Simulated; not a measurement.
# Li4Ni4, PBE +U with spin-orbit coupling: a self-consistent calculation at fixed positions

Program: an electronic-structure code (development build), plane waves with its own PAW datasets. The cell is a known structure type with other elements put in, at an estimated volume. It was generated, and needn't be a real material.

## Input

Lengths are in Å, energies in eV and positions fractional. Keys for the starting density, mixing and convergence are left out.

```yaml
crystal:
  lattice:
    - [6.051153, 0.0, 0.0]
    - [0.0, 3.487277, 0.0]
    - [0.0, 0.0, 4.663514]
  atoms:
    - { symbol: Li, position: [0.1798, 0.25, 0.1325] }
    - { symbol: Li, position: [0.3202, 0.75, 0.6325] }
    - { symbol: Li, position: [0.6798, 0.25, 0.3675] }
    - { symbol: Li, position: [0.8202, 0.75, 0.8675] }
    - { symbol: Ni, position: [0.0357, 0.25, 0.6233], spin: 2, spin_axis: [0.0, 0.0, 1.0] }
    - { symbol: Ni, position: [0.4643, 0.75, 0.1233], spin: 2, spin_axis: [0.0, 0.0, 1.0] }
    - { symbol: Ni, position: [0.5357, 0.25, 0.8767], spin: 2, spin_axis: [0.0, 0.0, 1.0] }
    - { symbol: Ni, position: [0.9643, 0.75, 0.3767], spin: 2, spin_axis: [0.0, 0.0, 1.0] }
kpoints:
  mp_grid: { grid: [3, 5, 4], shift: [0.5, 0.5, 0.5] }
magnetization:
  noncollinear: true
  spin_orbit: true
scf:
  occupations: { method: gaussian, width: 0.287 }
hamiltonian:
  pseudopotentials: { kind: paw_fr }
  xc: pbe
  hubbard:
    projectors: all-electron-ortho-atomic
    sites: [{ species: Ni, l: d, u_eff: 3.56 }]
basis:
  ecutwfc: 420
```

## Result

- Free energy: -24170.7776 eV per cell, -3021.3472 eV per atom (its zero depends on the PAW datasets)
- Energy extrapolated to zero smearing: -24170.7482 eV per cell
- Valence electrons: 84
- k-points at the start of the run: 12
- Spin: spinor wavefunctions
- Total spin moment of the cell: about (0.0, 0.0, 0.2) μB

Electrons near each atom are the smooth valence density's integral over a sphere (radii in Å: Li 1.40, Ni 1.38). The spheres may overlap, only waves up to 11 Å⁻¹ are summed, and the values aren't ionic charges. The spin moments are the program's own, under a smooth weight round each atom that overlaps its neighbours', so an atom can show some of a neighbour's spin and they needn't add up to the total.

| Atom | Electrons | Spin moment (x, y, z), μB |
|---|---|---|
| Li 1 | 3.16 | 0.00, 0.00, 0.00 |
| Li 2 | 3.16 | 0.00, 0.00, 0.00 |
| Li 3 | 3.16 | 0.00, 0.00, 0.00 |
| Li 4 | 3.16 | 0.00, 0.00, 0.00 |
| Ni 5 | 17.86 | 0.58, 0.00, 0.05 |
| Ni 6 | 17.86 | -0.58, 0.00, 0.05 |
| Ni 7 | 17.86 | -0.58, 0.00, 0.05 |
| Ni 8 | 17.86 | 0.58, 0.00, 0.05 |

Eigenvalues of the Hubbard occupation matrices (spin and orbital together):

- Ni 5 3d: 0.46 0.91 0.94 0.95 0.96 0.96 0.96 0.97 0.97 0.97
- Ni 6 3d: 0.46 0.91 0.94 0.95 0.96 0.96 0.96 0.97 0.97 0.97
- Ni 7 3d: 0.46 0.91 0.94 0.95 0.96 0.96 0.96 0.97 0.97 0.97
- Ni 8 3d: 0.46 0.91 0.94 0.95 0.96 0.96 0.96 0.97 0.97 0.97

Long-wave Fourier components of the smooth valence density, as its integral over the cell times exp(-iG·r), in electrons:

| h k l | d, Å | Re | Im |
|---|---|---|---|
| 1 0 1 | 3.694 | -39.1 | 0.00 |
| 1 0 -1 | 3.694 | -39.1 | 0.00 |
| 2 0 0 | 3.026 | 44.4 | 0.00 |
| 0 1 1 | 2.793 | 31.4 | 0.00 |
| 0 1 -1 | 2.793 | -31.4 | 0.00 |
| 2 0 1 | 2.538 | 11.0 | 0.00 |
| 2 0 -1 | 2.538 | -11.0 | 0.00 |
| 1 1 1 | 2.536 | 3.82 | 0.00 |
| 1 1 -1 | 2.536 | 3.82 | 0.00 |
| 1 -1 1 | 2.536 | -3.82 | 0.00 |
| 1 -1 -1 | 2.536 | -3.82 | 0.00 |
| 0 0 2 | 2.332 | 0.55 | 0.00 |
| 2 1 0 | 2.285 | -24.9 | 0.00 |
| 2 -1 0 | 2.285 | 24.9 | 0.00 |

This state isn't known to be the ground state.
